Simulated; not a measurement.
# BrBi2O3Yb, PBE: a self-consistent calculation at fixed positions

Program: an electronic-structure code (development build), plane waves with its own PAW datasets. The cell is a crystal's, with a point defect. It was generated, and needn't be a real material.

## Input

Lengths are in Å, energies in eV and positions fractional. Keys for the starting density, mixing and convergence are left out.

```yaml
crystal:
  lattice:
    - [3.876364, 0.001193, 0.008421]
    - [0.001193, 3.869357, 0.008887]
    - [0.019976, 0.021081, 9.205569]
  atoms:
    - { symbol: Br, position: [0.006322, 0.99969, 0.504395] }
    - { symbol: Bi, position: [0.503505, 0.486886, 0.72451] }
    - { symbol: Bi, position: [0.505935, 0.500098, 0.269353] }
    - { symbol: O, position: [0.489522, 0.997151, 0.847104] }
    - { symbol: O, position: [0.001058, 0.506627, 0.850411] }
    - { symbol: O, position: [0.500589, 0.002007, 0.146394] }
    - { symbol: Yb, position: [0.003154, 0.00118, 0.997865] }
kpoints:
  mp_grid: { grid: [5, 5, 2], shift: [0.0, 0.5, 0.0] }
magnetization:
  spin_polarized: false
scf:
  occupations: { method: fermi_dirac }
  lower_state_search: "off"
hamiltonian:
  pseudopotentials: { kind: paw }
  xc: pbe
basis:
  ecutwfc: 420
```

## Result

- Free energy: -43077.1637 eV per cell, -6153.8805 eV per atom (its zero depends on the PAW datasets)
- Energy extrapolated to zero smearing: -43077.0608 eV per cell
- Valence electrons: 79
- k-points at the start of the run: 26
- Spin: not polarised

Electrons near each atom are the smooth valence density's integral over a sphere (radii in Å: Br 1.40, Bi 1.40, O 0.95, Yb 1.40). The spheres may overlap, only waves up to 11 Å⁻¹ are summed, and the values aren't ionic charges.

| Atom | Electrons |
|---|---|
| Br 1 | 6.06 |
| Bi 2 | 12.72 |
| Bi 3 | 12.70 |
| O 4 | 5.69 |
| O 5 | 5.67 |
| O 6 | 5.65 |
| Yb 7 | 22.06 |

Long-wave Fourier components of the smooth valence density, as its integral over the cell times exp(-iG·r), in electrons:

| h k l | d, Å | Re | Im |
|---|---|---|---|
| 0 0 1 | 9.205 | 22.8 | 5.29 |
| 0 0 2 | 4.603 | -1.24 | 4.54 |
| 1 0 0 | 3.876 | -1.74 | -0.31 |
| 0 1 0 | 3.869 | 8.37 | -0.68 |
| 1 0 1 | 3.578 | 14.4 | 3.73 |
| 0 1 1 | 3.573 | 20.3 | -3.18 |
| 1 0 -1 | 3.567 | 13.5 | -4.66 |
| 0 1 -1 | 3.561 | 19.4 | 3.40 |
| 0 0 3 | 3.068 | 7.21 | 2.35 |
| 1 0 2 | 2.971 | 35.6 | 4.55 |
| 0 1 2 | 2.969 | 32.2 | -3.08 |
| 1 0 -2 | 2.959 | 34.9 | -6.06 |
| 0 1 -2 | 2.955 | 33.1 | 3.87 |
| 1 1 0 | 2.739 | 19.3 | -0.44 |

This state isn't known to be the ground state.
